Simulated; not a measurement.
# Pb4As2O6Cl4, a composed functional: a self-consistent calculation at fixed positions

Program: an electronic-structure code (development build), plane waves with its own PAW datasets. The cell is a known structure type with other elements put in, at an estimated volume, with no exact symmetry. It was generated, and needn't be a real material.

## Input

Lengths are in Å, energies in eV and positions fractional. Keys for the starting density, mixing and convergence are left out.

```yaml
crystal:
  lattice:
    - [6.33345811, 0.08101319, 0.02534173]
    - [0.06982799, 5.48687481, 0.03169308]
    - [-0.07383648, 0.05188969, 9.32965652]
  atoms:
    - { symbol: Pb, position: [0.277615, 0.259639, 0.443196] }
    - { symbol: Pb, position: [0.720836, 0.724077, 0.557331] }
    - { symbol: Pb, position: [0.534532, 0.239325, 0.837114] }
    - { symbol: Pb, position: [0.46237, 0.757002, 0.17137] }
    - { symbol: As, position: [0.778931, 0.244078, 0.315982] }
    - { symbol: As, position: [0.2124, 0.735262, 0.684861] }
    - { symbol: O, position: [0.73428, 0.247922, 0.126612] }
    - { symbol: O, position: [0.25834, 0.74941, 0.876927] }
    - { symbol: O, position: [0.599238, 0.005259, 0.352452] }
    - { symbol: O, position: [0.396481, 0.519174, 0.647549] }
    - { symbol: O, position: [0.388993, 0.99929, 0.644433] }
    - { symbol: O, position: [0.592867, 0.487902, 0.356151] }
    - { symbol: Cl, position: [0.242395, 0.236273, 0.090267] }
    - { symbol: Cl, position: [0.779733, 0.751114, 0.902482] }
    - { symbol: Cl, position: [0.886735, 0.23926, 0.667319] }
    - { symbol: Cl, position: [0.118077, 0.749218, 0.332707] }
kpoints:
  mp_grid: { grid: [3, 4, 2], shift: [0.5, 0.5, 0.0] }
magnetization:
  spin_polarized: false
scf:
  occupations: { method: fermi_dirac }
  lower_state_search: "off"
hamiltonian:
  pseudopotentials: { kind: paw }
  xc: { exchange: slater, correlation: vwn5 }
basis:
  ecutwfc: 420
```

## Result

- Free energy: -63469.9791 eV per cell, -3966.8737 eV per atom (its zero depends on the PAW datasets)
- Energy extrapolated to zero smearing: -63469.8134 eV per cell
- Valence electrons: 150
- k-points at the start of the run: 12
- Spin: not polarised

Electrons near each atom are the smooth valence density's integral over a sphere (radii in Å: Pb 1.40, As 1.40, O 0.95, Cl 1.28). The spheres may overlap, only waves up to 11 Å⁻¹ are summed, and the values aren't ionic charges.

| Atom | Electrons |
|---|---|
| Pb 1 | 11.82 |
| Pb 2 | 11.81 |
| Pb 3 | 11.77 |
| Pb 4 | 11.83 |
| As 5 | 15.15 |
| As 6 | 15.23 |
| O 7 | 5.50 |
| O 8 | 5.47 |
| O 9 | 5.67 |
| O 10 | 5.76 |
| O 11 | 5.60 |
| O 12 | 5.67 |
| Cl 13 | 6.06 |
| Cl 14 | 6.04 |
| Cl 15 | 6.16 |
| Cl 16 | 6.17 |

Long-wave Fourier components of the smooth valence density, as its integral over the cell times exp(-iG·r), in electrons:

| h k l | d, Å | Re | Im |
|---|---|---|---|
| 0 0 1 | 9.329 | -24.0 | -0.09 |
| 1 0 0 | 6.332 | -29.9 | -0.98 |
| 0 1 0 | 5.485 | -0.91 | -0.04 |
| 1 0 -1 | 5.249 | -18.3 | -1.88 |
| 1 0 1 | 5.229 | 14.5 | 1.98 |
| 0 1 1 | 4.752 | -13.8 | -2.04 |
| 0 1 -1 | 4.705 | 20.3 | 1.34 |
| 0 0 2 | 4.665 | -18.1 | 0.73 |
| 1 1 0 | 4.199 | 15.7 | 1.77 |
| 1 -1 0 | 4.094 | -16.4 | -0.88 |
| 1 1 1 | 3.838 | -6.95 | 0.41 |
| 1 1 -1 | 3.821 | 17.1 | 1.69 |
| 1 -1 -1 | 3.765 | -18.8 | -1.41 |
| 1 0 -2 | 3.763 | 16.9 | 0.32 |

This state isn't known to be the ground state.
